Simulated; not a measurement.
# As4Cd4Ca2, PBEsol: a self-consistent calculation at fixed positions

Program: an electronic-structure code (development build), plane waves with its own PAW datasets. The cell is strained, with displaced atoms. It was generated, and needn't be a real material.

## Input

Lengths are in Å, energies in eV and positions fractional. Keys for the starting density, mixing and convergence are left out.

```yaml
crystal:
  lattice:
    - [6.709893, 3.888481, -0.062126]
    - [-2.189027, 3.806029, -0.011922]
    - [-0.041068, -0.046234, 7.271577]
  atoms:
    - { symbol: As, position: [0.171767, 0.504081, 0.245168] }
    - { symbol: As, position: [0.677848, 0.021451, 0.241111] }
    - { symbol: As, position: [0.336329, 0.989785, 0.772293] }
    - { symbol: As, position: [0.842281, 0.493788, 0.763428] }
    - { symbol: Cd, position: [0.16864, 0.495833, 0.637435] }
    - { symbol: Cd, position: [0.665806, 0.001344, 0.618305] }
    - { symbol: Cd, position: [0.345341, 0.021693, 0.36952] }
    - { symbol: Cd, position: [0.824252, 0.501271, 0.357149] }
    - { symbol: Ca, position: [0.006317, 0.996598, 0.011294] }
    - { symbol: Ca, position: [0.501926, 0.503558, 0.011702] }
kpoints:
  mp_grid: { grid: [3, 4, 3], shift: [0.5, 0.0, 0.5] }
magnetization:
  spin_polarized: false
scf:
  occupations: { method: fermi_dirac }
  lower_state_search: "off"
hamiltonian:
  pseudopotentials: { kind: paw }
  xc: pbesol
basis:
  ecutwfc: 420
```

## Result

- Free energy: -55581.3541 eV per cell, -5558.1354 eV per atom (its zero depends on the PAW datasets)
- Energy extrapolated to zero smearing: -55581.3528 eV per cell
- Valence electrons: 160
- k-points at the start of the run: 19
- Spin: not polarised

Electrons near each atom are the smooth valence density's integral over a sphere (radii in Å: As 1.40, Cd 1.40, Ca 1.40). The spheres may overlap, only waves up to 11 Å⁻¹ are summed, and the values aren't ionic charges.

| Atom | Electrons |
|---|---|
| As 1 | 14.09 |
| As 2 | 14.18 |
| As 3 | 14.07 |
| As 4 | 14.05 |
| Cd 5 | 18.73 |
| Cd 6 | 18.71 |
| Cd 7 | 18.73 |
| Cd 8 | 18.79 |
| Ca 9 | 8.41 |
| Ca 10 | 8.40 |

Long-wave Fourier components of the smooth valence density, as its integral over the cell times exp(-iG·r), in electrons:

| h k l | d, Å | Re | Im |
|---|---|---|---|
| 1 0 0 | 7.754 | -1.48 | 0.79 |
| 0 0 1 | 7.271 | -28.0 | -2.74 |
| 1 0 -1 | 5.347 | -1.11 | -3.23 |
| 1 0 1 | 5.262 | 5.59 | -0.04 |
| 0 1 0 | 4.391 | -0.26 | -3.37 |
| 2 0 0 | 3.877 | -41.0 | 1.58 |
| 1 1 0 | 3.826 | -39.8 | 2.28 |
| 1 -1 0 | 3.815 | -41.0 | -0.30 |
| 0 1 -1 | 3.767 | 1.34 | 2.31 |
| 0 1 1 | 3.750 | -3.76 | 1.61 |
| 0 0 2 | 3.635 | -37.2 | 1.02 |
| 2 0 -1 | 3.444 | 30.2 | -0.87 |
| 1 1 -1 | 3.404 | 28.6 | -2.20 |
| 2 0 1 | 3.399 | 29.4 | 4.22 |

This state isn't known to be the ground state.
